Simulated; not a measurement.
# Se2Na2Cu2Dy3As3, r2SCAN: a self-consistent calculation at fixed positions

Program: an electronic-structure code (development build), plane waves with its own PAW datasets. The cell is a stack of two films. It was generated, and needn't be a real material.

## Input

Lengths are in Å, energies in eV and positions fractional. Keys for the starting density, mixing and convergence are left out.

```yaml
crystal:
  lattice:
    - [3.923644, 0.162611, -0.05007]
    - [-0.25026, -6.368364, -0.045098]
    - [-0.12878, 0.075368, 11.185307]
  atoms:
    - { symbol: Se, position: [0.251684, 0.679325, 0.321135] }
    - { symbol: Se, position: [0.764575, 0.212157, 0.11181] }
    - { symbol: Na, position: [0.269524, 0.074473, 0.304142] }
    - { symbol: Na, position: [0.787382, 0.797232, 0.115038] }
    - { symbol: Cu, position: [0.762641, 0.423046, 0.318571] }
    - { symbol: Cu, position: [0.296828, 0.441686, 0.090124] }
    - { symbol: Dy, position: [0.375451, 0.209002, 0.548818] }
    - { symbol: Dy, position: [0.863984, 0.705563, 0.725297] }
    - { symbol: Dy, position: [0.387566, 0.214959, 0.915787] }
    - { symbol: As, position: [0.378967, 0.716559, 0.553563] }
    - { symbol: As, position: [0.90375, 0.227754, 0.722672] }
    - { symbol: As, position: [0.348006, 0.680085, 0.912755] }
kpoints:
  mp_grid: { grid: [5, 3, 2], shift: [0.0, 0.0, 0.5] }
magnetization:
  spin_polarized: false
scf:
  occupations: { method: fermi_dirac, width: 0.017 }
  lower_state_search: standard
hamiltonian:
  pseudopotentials: { kind: paw }
  xc: r2scan
basis:
  ecutwfc: 500
```

## Result

- Free energy: -73637.5826 eV per cell, -6136.4652 eV per atom (its zero depends on the PAW datasets)
- Energy extrapolated to zero smearing: -73637.5461 eV per cell
- Valence electrons: 193
- k-points at the start of the run: 15
- Spin: not polarised

Electrons near each atom are the smooth valence density's integral over a sphere (radii in Å: Se 1.40, Na 1.40, Cu 1.40, Dy 1.40, As 1.40). The spheres may overlap, only waves up to 11 Å⁻¹ are summed, and the values aren't ionic charges.

| Atom | Electrons |
|---|---|
| Se 1 | 15.06 |
| Se 2 | 15.28 |
| Na 3 | 8.42 |
| Na 4 | 8.34 |
| Cu 5 | 18.37 |
| Cu 6 | 18.64 |
| Dy 7 | 17.82 |
| Dy 8 | 17.86 |
| Dy 9 | 17.94 |
| As 10 | 14.09 |
| As 11 | 14.28 |
| As 12 | 14.15 |

Long-wave Fourier components of the smooth valence density, as its integral over the cell times exp(-iG·r), in electrons:

| h k l | d, Å | Re | Im |
|---|---|---|---|
| 0 0 1 | 11.182 | 8.19 | -3.72 |
| 0 1 0 | 6.352 | -28.8 | -16.5 |
| 0 0 2 | 5.591 | -5.76 | -9.44 |
| 0 1 -1 | 5.560 | 1.35 | -26.2 |
| 0 1 1 | 5.487 | -12.3 | 2.50 |
| 0 1 -2 | 4.229 | 14.3 | -6.94 |
| 0 1 2 | 4.165 | -4.45 | -15.3 |
| 1 0 0 | 3.913 | -19.2 | -19.1 |
| 0 0 3 | 3.727 | 17.5 | 2.95 |
| 1 0 -1 | 3.723 | -1.86 | -3.27 |
| 1 0 1 | 3.665 | -3.47 | 5.31 |
| 1 -1 0 | 3.459 | -6.59 | -4.90 |
| 1 -1 -1 | 3.318 | 12.1 | 3.82 |
| 1 -1 1 | 3.292 | 10.4 | 34.1 |

This state isn't known to be the ground state.
